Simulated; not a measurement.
# Sn2Cd2Ge8Li4, a composed functional: a self-consistent calculation at fixed positions

Program: an electronic-structure code (development build), plane waves with its own PAW datasets. The cell is a known structure type with other elements put in, at an estimated volume. It was generated, and needn't be a real material.

## Input

Lengths are in Å, energies in eV and positions fractional. Keys for the starting density, mixing and convergence are left out.

```yaml
crystal:
  lattice:
    - [7.754786, 0.0, 0.0]
    - [0.0, 6.79259, 0.0]
    - [0.0, 0.0, 6.324895]
  atoms:
    - { symbol: Sn, position: [0.5, 0.16993, 0.80797] }
    - { symbol: Sn, position: [0.0, 0.83007, 0.30797] }
    - { symbol: Cd, position: [0.5, 0.84284, 0.30459] }
    - { symbol: Cd, position: [0.0, 0.15716, 0.80459] }
    - { symbol: Ge, position: [0.5, 0.18476, 0.1754] }
    - { symbol: Ge, position: [0.0, 0.81524, 0.6754] }
    - { symbol: Ge, position: [0.5, 0.84406, 0.6973] }
    - { symbol: Ge, position: [0.0, 0.15594, 0.1973] }
    - { symbol: Ge, position: [0.25928, 0.3368, 0.6806] }
    - { symbol: Ge, position: [0.24072, 0.6632, 0.1806] }
    - { symbol: Ge, position: [0.74072, 0.3368, 0.6806] }
    - { symbol: Ge, position: [0.75928, 0.6632, 0.1806] }
    - { symbol: Li, position: [0.2453, 0.3324, 0.304] }
    - { symbol: Li, position: [0.2547, 0.6676, 0.804] }
    - { symbol: Li, position: [0.7547, 0.3324, 0.304] }
    - { symbol: Li, position: [0.7453, 0.6676, 0.804] }
kpoints:
  mp_grid: { grid: [3, 3, 3], shift: [0.5, 0.0, 0.0] }
magnetization:
  spin_polarized: false
scf:
  occupations: { method: fermi_dirac }
  lower_state_search: "off"
hamiltonian:
  pseudopotentials: { kind: paw }
  xc: { exchange: { pbe: 0.71, rpbe: 0.29 }, correlation: pbesol }
basis:
  ecutwfc: 420
```

## Result

- Free energy: -63832.4667 eV per cell, -3989.5292 eV per atom (its zero depends on the PAW datasets)
- Energy extrapolated to zero smearing: -63832.3049 eV per cell
- Valence electrons: 192
- k-points at the start of the run: 8
- Spin: not polarised

Electrons near each atom are the smooth valence density's integral over a sphere (radii in Å: Sn 1.40, Cd 1.40, Ge 1.40, Li 1.40). The spheres may overlap, only waves up to 11 Å⁻¹ are summed, and the values aren't ionic charges.

| Atom | Electrons |
|---|---|
| Sn 1 | 12.90 |
| Sn 2 | 12.90 |
| Cd 3 | 19.07 |
| Cd 4 | 19.07 |
| Ge 5 | 13.07 |
| Ge 6 | 13.07 |
| Ge 7 | 13.06 |
| Ge 8 | 13.06 |
| Ge 9 | 13.03 |
| Ge 10 | 13.03 |
| Ge 11 | 13.03 |
| Ge 12 | 13.03 |
| Li 13 | 3.12 |
| Li 14 | 3.12 |
| Li 15 | 3.12 |
| Li 16 | 3.12 |

Long-wave Fourier components of the smooth valence density, as its integral over the cell times exp(-iG·r), in electrons:

| h k l | d, Å | Re | Im |
|---|---|---|---|
| 0 1 0 | 6.793 | 24.7 | 0.00 |
| 1 1 0 | 5.110 | 0.00 | -4.65 |
| 1 -1 0 | 5.110 | 0.00 | 4.65 |
| 1 0 1 | 4.901 | 1.53 | 7.11 |
| 1 0 -1 | 4.901 | 1.53 | -7.11 |
| 0 1 1 | 4.629 | 34.9 | -12.5 |
| 0 1 -1 | 4.629 | -34.9 | -12.5 |
| 1 1 1 | 3.975 | 1.86 | 4.75 |
| 1 1 -1 | 3.975 | 1.86 | -4.75 |
| 1 -1 1 | 3.975 | 1.86 | 4.75 |
| 1 -1 -1 | 3.975 | 1.86 | -4.75 |
| 2 0 0 | 3.877 | 42.4 | 0.00 |
| 0 2 0 | 3.396 | -66.0 | 0.00 |
| 2 1 0 | 3.367 | 69.2 | 0.00 |

This state isn't known to be the ground state.
